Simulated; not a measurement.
# Zn8Sb8, revPBE: a self-consistent calculation at fixed positions

Program: an electronic-structure code (development build), plane waves with its own PAW datasets. The cell is strained, with displaced atoms. It was generated, and needn't be a real material.

## Input

Lengths are in Å, energies in eV and positions fractional. Keys for the starting density, mixing and convergence are left out.

```yaml
crystal:
  lattice:
    - [6.204534, -0.077462, 0.006365]
    - [-0.096436, 7.811897, 0.036607]
    - [0.008307, 0.038375, 8.201025]
  atoms:
    - { symbol: Zn, position: [0.472184, 0.087747, 0.860455] }
    - { symbol: Zn, position: [0.043091, 0.891291, 0.36988] }
    - { symbol: Zn, position: [0.973454, 0.405995, 0.140302] }
    - { symbol: Zn, position: [0.569528, 0.609744, 0.636974] }
    - { symbol: Zn, position: [0.528979, 0.884827, 0.114066] }
    - { symbol: Zn, position: [0.932312, 0.073471, 0.640748] }
    - { symbol: Zn, position: [0.036201, 0.623315, 0.872511] }
    - { symbol: Zn, position: [0.43089, 0.411105, 0.36328] }
    - { symbol: Sb, position: [0.156616, 0.074209, 0.102962] }
    - { symbol: Sb, position: [0.355492, 0.881594, 0.599836] }
    - { symbol: Sb, position: [0.614626, 0.406208, 0.889617] }
    - { symbol: Sb, position: [0.85006, 0.590098, 0.380064] }
    - { symbol: Sb, position: [0.863714, 0.926598, 0.884763] }
    - { symbol: Sb, position: [0.619524, 0.071575, 0.364253] }
    - { symbol: Sb, position: [0.390196, 0.577063, 0.129898] }
    - { symbol: Sb, position: [0.11593, 0.396755, 0.626753] }
kpoints:
  mp_grid: { grid: [3, 3, 3], shift: [0.5, 0.0, 0.5] }
magnetization:
  spin_polarized: false
scf:
  occupations: { method: fermi_dirac }
  lower_state_search: "off"
hamiltonian:
  pseudopotentials: { kind: paw }
  xc: revpbe
basis:
  ecutwfc: 420
```

## Result

- Free energy: -78507.1659 eV per cell, -4906.6979 eV per atom (its zero depends on the PAW datasets)
- Energy extrapolated to zero smearing: -78507.1536 eV per cell
- Valence electrons: 216
- k-points at the start of the run: 14
- Spin: not polarised

Electrons near each atom are the smooth valence density's integral over a sphere (radii in Å: Zn 1.40, Sb 1.40). The spheres may overlap, only waves up to 11 Å⁻¹ are summed, and the values aren't ionic charges.

| Atom | Electrons |
|---|---|
| Zn 1 | 11.22 |
| Zn 2 | 11.22 |
| Zn 3 | 11.11 |
| Zn 4 | 11.22 |
| Zn 5 | 11.35 |
| Zn 6 | 11.31 |
| Zn 7 | 11.07 |
| Zn 8 | 11.27 |
| Sb 9 | 13.12 |
| Sb 10 | 13.15 |
| Sb 11 | 13.15 |
| Sb 12 | 13.16 |
| Sb 13 | 13.29 |
| Sb 14 | 13.09 |
| Sb 15 | 13.29 |
| Sb 16 | 13.03 |

Long-wave Fourier components of the smooth valence density, as its integral over the cell times exp(-iG·r), in electrons:

| h k l | d, Å | Re | Im |
|---|---|---|---|
| 0 0 1 | 8.201 | 2.57 | -1.12 |
| 0 1 0 | 7.810 | 2.12 | 7.51 |
| 1 0 0 | 6.203 | -3.64 | 0.80 |
| 0 1 1 | 5.682 | 2.74 | 0.38 |
| 0 1 -1 | 5.629 | 1.28 | -7.88 |
| 1 0 1 | 4.952 | -7.80 | 3.63 |
| 1 0 -1 | 4.942 | 1.87 | -4.89 |
| 1 -1 0 | 4.917 | 3.27 | 0.58 |
| 1 1 0 | 4.800 | -0.08 | -0.47 |
| 1 -1 -1 | 4.225 | -1.21 | -2.05 |
| 1 -1 1 | 4.210 | -3.86 | -2.23 |
| 1 1 1 | 4.156 | -4.07 | 5.32 |
| 1 1 -1 | 4.129 | -1.22 | -1.13 |
| 0 0 2 | 4.100 | 0.17 | 0.89 |

This state isn't known to be the ground state.
